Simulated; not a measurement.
# K, PBE: a self-consistent calculation at fixed positions

Program: an electronic-structure code (development build), plane waves with its own PAW datasets. The system is an isolated atom, molecule or cluster in a periodic box.

## Input

Lengths are in Å, energies in eV and positions fractional. Keys for the starting density, mixing and convergence are left out.

```yaml
crystal:
  lattice:
    - [9.118377, 0.0, 0.0]
    - [0.0, 11.104315, 0.0]
    - [0.0, 0.0, 9.751271]
  atoms:
    - { symbol: K, position: [0.37344, 0.033718, 0.13867] }
kpoints:
  mp_grid: { grid: [1, 1, 1], shift: [0.0, 0.0, 0.0] }
magnetization:
  spin_polarized: false
scf:
  occupations: { method: fermi_dirac }
  lower_state_search: "off"
hamiltonian:
  pseudopotentials: { kind: paw }
  xc: pbe
basis:
  ecutwfc: 420
```

## Result

- Free energy: -1537.0088 eV per cell, -1537.0088 eV per atom (its zero depends on the PAW datasets)
- Energy extrapolated to zero smearing: -1536.9395 eV per cell
- Valence electrons: 9
- k-points at the start of the run: 1
- Spin: not polarised

Electrons near each atom are the smooth valence density's integral over a sphere (radii in Å: K 1.40). The spheres may overlap, only waves up to 11 Å⁻¹ are summed, and the values aren't ionic charges.

| Atom | Electrons |
|---|---|
| K 1 | 7.78 |

Long-wave Fourier components of the smooth valence density, as its integral over the cell times exp(-iG·r), in electrons:

| h k l | d, Å | Re | Im |
|---|---|---|---|
| 0 1 0 | 11.104 | 8.18 | -1.76 |
| 0 0 1 | 9.751 | 5.26 | -6.26 |
| 1 0 0 | 9.118 | -5.64 | -5.76 |
| 0 1 1 | 7.327 | 3.62 | -6.83 |
| 0 1 -1 | 7.327 | 6.11 | 4.74 |
| 1 1 0 | 7.047 | -6.38 | -4.21 |
| 1 -1 0 | 7.047 | -4.08 | -6.46 |
| 1 0 1 | 6.660 | -7.50 | 0.57 |
| 1 0 -1 | 6.660 | 0.72 | -7.48 |
| 1 1 1 | 5.712 | -6.89 | 2.04 |
| 1 1 -1 | 5.712 | -0.83 | -7.14 |
| 1 -1 1 | 5.712 | -7.12 | -0.97 |
| 1 -1 -1 | 5.712 | 2.18 | -6.85 |
| 0 2 0 | 5.552 | 6.52 | -2.94 |

This state isn't known to be the ground state.
